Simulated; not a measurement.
# K2LiAlF6, a composed functional: a self-consistent calculation at fixed positions

Program: an electronic-structure code (development build), plane waves with its own PAW datasets. The cell is strained, with displaced atoms. It was generated, and needn't be a real material.

## Input

Lengths are in Å, energies in eV and positions fractional. Keys for the starting density, mixing and convergence are left out.

```yaml
crystal:
  lattice:
    - [-0.010946, 3.859973, 3.903085]
    - [3.902221, 0.008411, 3.883727]
    - [3.911285, 3.849679, -0.000652]
  atoms:
    - { symbol: K, position: [0.247588, 0.223373, 0.278819] }
    - { symbol: K, position: [0.760843, 0.732054, 0.772187] }
    - { symbol: Li, position: [0.469843, 0.500583, 0.513028] }
    - { symbol: Al, position: [0.981507, 0.046305, 0.000692] }
    - { symbol: F, position: [0.752705, 0.217906, 0.264818] }
    - { symbol: F, position: [0.199009, 0.776301, 0.243367] }
    - { symbol: F, position: [0.202983, 0.779485, 0.797957] }
    - { symbol: F, position: [0.80226, 0.261496, 0.733947] }
    - { symbol: F, position: [0.27075, 0.217783, 0.73593] }
    - { symbol: F, position: [0.776336, 0.777802, 0.215969] }
kpoints:
  mp_grid: { grid: [4, 4, 4], shift: [0.5, 0.0, 0.0] }
magnetization:
  spin_polarized: false
scf:
  occupations: { method: fermi_dirac }
  lower_state_search: "off"
hamiltonian:
  pseudopotentials: { kind: paw }
  xc:
    exchange: { pbe: { weight: 1.0, kappa: 0.799, mu: 0.2407 } }
    correlation: pbe
basis:
  ecutwfc: 420
```

## Result

- Free energy: -8707.0264 eV per cell, -870.7026 eV per atom (its zero depends on the PAW datasets)
- Energy extrapolated to zero smearing: -8707.0264 eV per cell
- Valence electrons: 66
- k-points at the start of the run: 32
- Spin: not polarised

Electrons near each atom are the smooth valence density's integral over a sphere (radii in Å: K 1.40, Li 1.40, Al 1.40, F 0.96). The spheres may overlap, only waves up to 11 Å⁻¹ are summed, and the values aren't ionic charges.

| Atom | Electrons |
|---|---|
| K 1 | 7.91 |
| K 2 | 7.90 |
| Li 3 | 3.16 |
| Al 4 | 5.07 |
| F 5 | 6.80 |
| F 6 | 6.79 |
| F 7 | 6.78 |
| F 8 | 6.81 |
| F 9 | 6.79 |
| F 10 | 6.78 |

Long-wave Fourier components of the smooth valence density, as its integral over the cell times exp(-iG·r), in electrons:

| h k l | d, Å | Re | Im |
|---|---|---|---|
| 1 0 0 | 4.502 | 5.87 | -0.10 |
| 0 0 1 | 4.486 | 0.45 | 0.04 |
| 1 1 1 | 4.485 | 5.13 | -0.54 |
| 0 1 0 | 4.472 | 4.76 | -0.17 |
| 0 1 1 | 3.912 | 3.36 | 3.46 |
| 1 1 0 | 3.894 | 2.66 | 0.82 |
| 1 0 1 | 3.851 | 3.67 | 1.14 |
| 1 0 -1 | 2.767 | 1.39 | 0.76 |
| 1 2 1 | 2.753 | 1.51 | -0.71 |
| 1 -1 0 | 2.745 | 1.83 | -5.18 |
| 2 1 1 | 2.744 | 2.53 | 2.63 |
| 1 1 2 | 2.744 | 1.27 | 2.16 |
| 0 1 -1 | 2.731 | 0.68 | 8.32 |
| 1 -1 -1 | 2.359 | -3.00 | -1.28 |

This state isn't known to be the ground state.
